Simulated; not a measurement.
# Hf4Ru2O8, PBE +U: a self-consistent calculation at fixed positions

Program: an electronic-structure code (development build), plane waves with its own PAW datasets. The cell is a known structure type with other elements put in, at an estimated volume. It was generated, and needn't be a real material.

## Input

Lengths are in Å, energies in eV and positions fractional. Keys for the starting density, mixing and convergence are left out.

```yaml
crystal:
  lattice:
    - [0.0, 3.56919682, 0.0]
    - [7.13839364, 0.0, 0.0]
    - [1.78459841, 1.78459841, -5.85584406]
  atoms:
    - { symbol: Hf, position: [0.3538, 0.1769, 0.2924] }
    - { symbol: Hf, position: [0.3538, 0.6769, 0.2924] }
    - { symbol: Hf, position: [0.6462, 0.3231, 0.7076] }
    - { symbol: Hf, position: [0.6462, 0.8231, 0.7076] }
    - { symbol: Ru, position: [0.0, 0.0, 0.0], spin: 0.6 }
    - { symbol: Ru, position: [0.0, 0.5, 0.0], spin: 0.6 }
    - { symbol: O, position: [0.5, 0.0, 0.0] }
    - { symbol: O, position: [0.5, 0.5, 0.0] }
    - { symbol: O, position: [0.0, 0.25, 0.0] }
    - { symbol: O, position: [0.0, 0.75, 0.0] }
    - { symbol: O, position: [0.163, 0.0815, 0.674] }
    - { symbol: O, position: [0.163, 0.5815, 0.674] }
    - { symbol: O, position: [0.837, 0.4185, 0.326] }
    - { symbol: O, position: [0.837, 0.9185, 0.326] }
kpoints:
  mp_grid: { grid: [5, 3, 3], shift: [0.0, 0.0, 0.0] }
magnetization:
  spin_polarized: true
scf:
  occupations: { method: fermi_dirac, width: 0.0427 }
hamiltonian:
  pseudopotentials: { kind: paw }
  xc: pbe
  hubbard:
    projectors: all-electron-ortho-atomic
    sites: [{ species: Ru, l: d, u_eff: 2.04 }]
    double_counting: amf
basis:
  ecutwfc: 420
```

## Result

- Free energy: -79176.2002 eV per cell, -5655.4429 eV per atom (its zero depends on the PAW datasets)
- Energy extrapolated to zero smearing: -79176.1769 eV per cell
- Valence electrons: 184
- k-points at the start of the run: 23
- Spin: collinear, with every site's spin moment under 0.01 μB

Electrons near each atom are the smooth valence density's integral over a sphere (radii in Å: Hf 1.40, Ru 1.40, O 0.95). The spheres may overlap, only waves up to 11 Å⁻¹ are summed, and the values aren't ionic charges.

| Atom | Electrons |
|---|---|
| Hf 1 | 23.86 |
| Hf 2 | 23.86 |
| Hf 3 | 23.86 |
| Hf 4 | 23.86 |
| Ru 5 | 17.93 |
| Ru 6 | 17.93 |
| O 7 | 6.05 |
| O 8 | 6.05 |
| O 9 | 6.06 |
| O 10 | 6.06 |
| O 11 | 5.74 |
| O 12 | 5.74 |
| O 13 | 5.74 |
| O 14 | 5.74 |

Long-wave Fourier components of the smooth valence density, as its integral over the cell times exp(-iG·r), in electrons:

| h k l | d, Å | Re | Im |
|---|---|---|---|
| 0 0 1 | 5.856 | 15.4 | 0.00 |
| 0 2 0 | 3.414 | -14.2 | 0.00 |
| 0 2 1 | 3.414 | -14.2 | 0.00 |
| 1 0 0 | 3.414 | -14.2 | 0.00 |
| 1 0 1 | 3.414 | -14.2 | 0.00 |
| 0 0 2 | 2.928 | -32.3 | 0.00 |
| 0 2 2 | 2.634 | 59.4 | 0.00 |
| 0 2 -1 | 2.634 | 59.4 | 0.00 |
| 1 0 2 | 2.634 | 59.4 | 0.00 |
| 1 0 -1 | 2.634 | 59.4 | 0.00 |
| 1 2 1 | 2.524 | 76.9 | 0.00 |
| 1 -2 0 | 2.524 | 77.0 | 0.00 |
| 1 2 0 | 2.318 | -21.3 | 0.00 |
| 1 2 2 | 2.318 | -21.3 | 0.00 |

This state isn't known to be the ground state.
